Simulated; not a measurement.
# K4O4Os4, a composed functional: a self-consistent calculation at fixed positions

Program: an electronic-structure code (development build), plane waves with its own PAW datasets. The cell is a known structure type with other elements put in, at an estimated volume. It was generated, and needn't be a real material.

## Input

Lengths are in Å, energies in eV and positions fractional. Keys for the starting density, mixing and convergence are left out.

```yaml
crystal:
  lattice:
    - [0.0, 0.0, 5.3361549]
    - [4.84761998, -4.84761998, 2.66807796]
    - [4.84761998, 4.84761998, -2.66807796]
  atoms:
    - { symbol: K, position: [0.7661, 0.178, 0.178] }
    - { symbol: K, position: [0.0559, 0.178, 0.822] }
    - { symbol: K, position: [0.7661, 0.822, 0.822] }
    - { symbol: K, position: [0.4119, 0.822, 0.178] }
    - { symbol: O, position: [0.2538, 0.2058, 0.2058] }
    - { symbol: O, position: [0.5404, 0.2058, 0.7942] }
    - { symbol: O, position: [0.2538, 0.7942, 0.7942] }
    - { symbol: O, position: [0.952, 0.7942, 0.2058] }
    - { symbol: Os, position: [0.398, 0.204, 0.5] }
    - { symbol: Os, position: [0.398, 0.5, 0.796] }
    - { symbol: Os, position: [0.102, 0.796, 0.5] }
    - { symbol: Os, position: [0.102, 0.5, 0.204] }
kpoints:
  mp_grid: { grid: [4, 3, 3], shift: [0.5, 0.5, 0.5] }
magnetization:
  spin_polarized: false
scf:
  occupations: { method: gaussian, width: 0.0533 }
  lower_state_search: "off"
hamiltonian:
  pseudopotentials: { kind: paw }
  xc: { exchange: { slater: 0.76, pbe: 0.24 }, correlation: pbe }
basis:
  ecutwfc: 420
```

## Result

- Free energy: -52619.6141 eV per cell, -4384.9678 eV per atom (its zero depends on the PAW datasets)
- Energy extrapolated to zero smearing: -52619.5996 eV per cell
- Valence electrons: 124
- k-points at the start of the run: 12
- Spin: not polarised

Electrons near each atom are the smooth valence density's integral over a sphere (radii in Å: K 1.40, O 0.95, Os 1.40). The spheres may overlap, only waves up to 11 Å⁻¹ are summed, and the values aren't ionic charges.

| Atom | Electrons |
|---|---|
| K 1 | 7.91 |
| K 2 | 7.91 |
| K 3 | 7.91 |
| K 4 | 7.91 |
| O 5 | 5.61 |
| O 6 | 5.61 |
| O 7 | 5.61 |
| O 8 | 5.61 |
| Os 9 | 14.62 |
| Os 10 | 14.62 |
| Os 11 | 14.62 |
| Os 12 | 14.62 |

Long-wave Fourier components of the smooth valence density, as its integral over the cell times exp(-iG·r), in electrons:

| h k l | d, Å | Re | Im |
|---|---|---|---|
| 0 0 1 | 6.856 | -0.57 | 0.00 |
| 0 1 0 | 6.856 | -0.57 | 0.00 |
| 0 1 -1 | 4.848 | -7.59 | 0.00 |
| 0 1 1 | 4.848 | -7.59 | 0.00 |
| 1 0 0 | 4.675 | 1.65 | -29.6 |
| 1 0 -1 | 4.675 | 1.65 | 29.6 |
| 1 1 0 | 4.675 | 1.65 | 29.6 |
| 1 1 -1 | 4.675 | 1.65 | -29.6 |
| 0 0 2 | 3.428 | -26.2 | 0.00 |
| 0 2 0 | 3.428 | -26.2 | 0.00 |
| 1 0 1 | 3.365 | -0.10 | -5.53 |
| 1 0 -2 | 3.365 | -0.10 | 5.53 |
| 1 1 -2 | 3.365 | -0.10 | -5.53 |
| 1 -1 0 | 3.365 | -0.10 | -5.53 |

This state isn't known to be the ground state.
